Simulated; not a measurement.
# Se2PrRb, PBEsol +U: a self-consistent calculation at fixed positions

Program: an electronic-structure code (development build), plane waves with its own PAW datasets. The cell is strained, with displaced atoms. It was generated, and needn't be a real material.

## Input

Lengths are in Å, energies in eV and positions fractional. Keys for the starting density, mixing and convergence are left out.

```yaml
crystal:
  lattice:
    - [4.291213, -0.070975, -0.025774]
    - [-2.207073, 3.784248, 0.012946]
    - [-2.212788, 1.285198, 7.957528]
  atoms:
    - { symbol: Se, position: [0.235945, 0.771803, 0.704576], spin: 0.0 }
    - { symbol: Se, position: [0.757668, 0.210834, 0.301957], spin: 0.0 }
    - { symbol: Pr, position: [0.469845, 0.488268, 0.503151], spin: 2.0 }
    - { symbol: Rb, position: [0.991129, 0.995528, 0.997608], spin: 0.0 }
kpoints:
  mp_grid: { grid: [5, 5, 3], shift: [0.0, 0.5, 0.0] }
magnetization:
  spin_polarized: true
scf:
  occupations: { method: fermi_dirac }
hamiltonian:
  pseudopotentials: { kind: paw }
  xc: pbesol
  hubbard:
    projectors: all-electron-ortho-atomic
    sites: [{ species: Pr, l: f, u: 3.93, j: 0.94 }]
    double_counting: amf
basis:
  ecutwfc: 420
```

## Result

- Free energy: -20916.3742 eV per cell, -5229.0936 eV per atom (its zero depends on the PAW datasets)
- Energy extrapolated to zero smearing: -20916.3741 eV per cell
- Valence electrons: 54
- k-points at the start of the run: 38
- Spin: collinear
- Total spin moment of the cell: about 0.0 μB

Electrons near each atom are the smooth valence density's integral over a sphere (radii in Å: Se 1.40, Pr 1.40, Rb 1.40). The spheres may overlap, only waves up to 11 Å⁻¹ are summed, and the values aren't ionic charges. The spin moments are the program's own, from other spheres that don't overlap.

| Atom | Electrons | Spin moment, μB |
|---|---|---|
| Se 1 | 15.09 | 0.01 |
| Se 2 | 15.09 | 0.01 |
| Pr 3 | 10.38 | -0.02 |
| Rb 4 | 7.46 | 0.00 |

Eigenvalues of the Hubbard occupation matrices (spin up; spin down):

- Pr 3 4f: 0.00 0.01 0.01 0.02 0.04 0.05 1.00; 0.00 0.01 0.01 0.01 0.05 0.07 1.00

Long-wave Fourier components of the smooth valence density, as its integral over the cell times exp(-iG·r), in electrons:

| h k l | d, Å | Re | Im |
|---|---|---|---|
| 0 0 1 | 7.944 | -12.5 | 0.52 |
| 0 0 2 | 3.972 | -7.71 | 0.72 |
| 1 -1 -1 | 3.736 | -0.73 | -0.93 |
| 0 1 0 | 3.702 | 2.82 | -0.12 |
| 1 0 0 | 3.623 | -0.05 | -1.01 |
| 1 -1 0 | 3.590 | -11.5 | 1.77 |
| 0 1 1 | 3.574 | -12.1 | -0.22 |
| 1 0 -1 | 3.518 | -11.7 | 0.69 |
| 1 -1 -2 | 3.205 | 32.0 | 1.08 |
| 0 1 -1 | 3.172 | 30.4 | 2.12 |
| 1 0 1 | 3.111 | 31.0 | 1.28 |
| 0 1 2 | 2.946 | 7.39 | 0.16 |
| 1 -1 1 | 2.945 | 10.2 | -1.01 |
| 1 0 -2 | 2.923 | 9.84 | -0.47 |

This state isn't known to be the ground state. An open f shell has many self-consistent states, and a run often ends in a higher one.
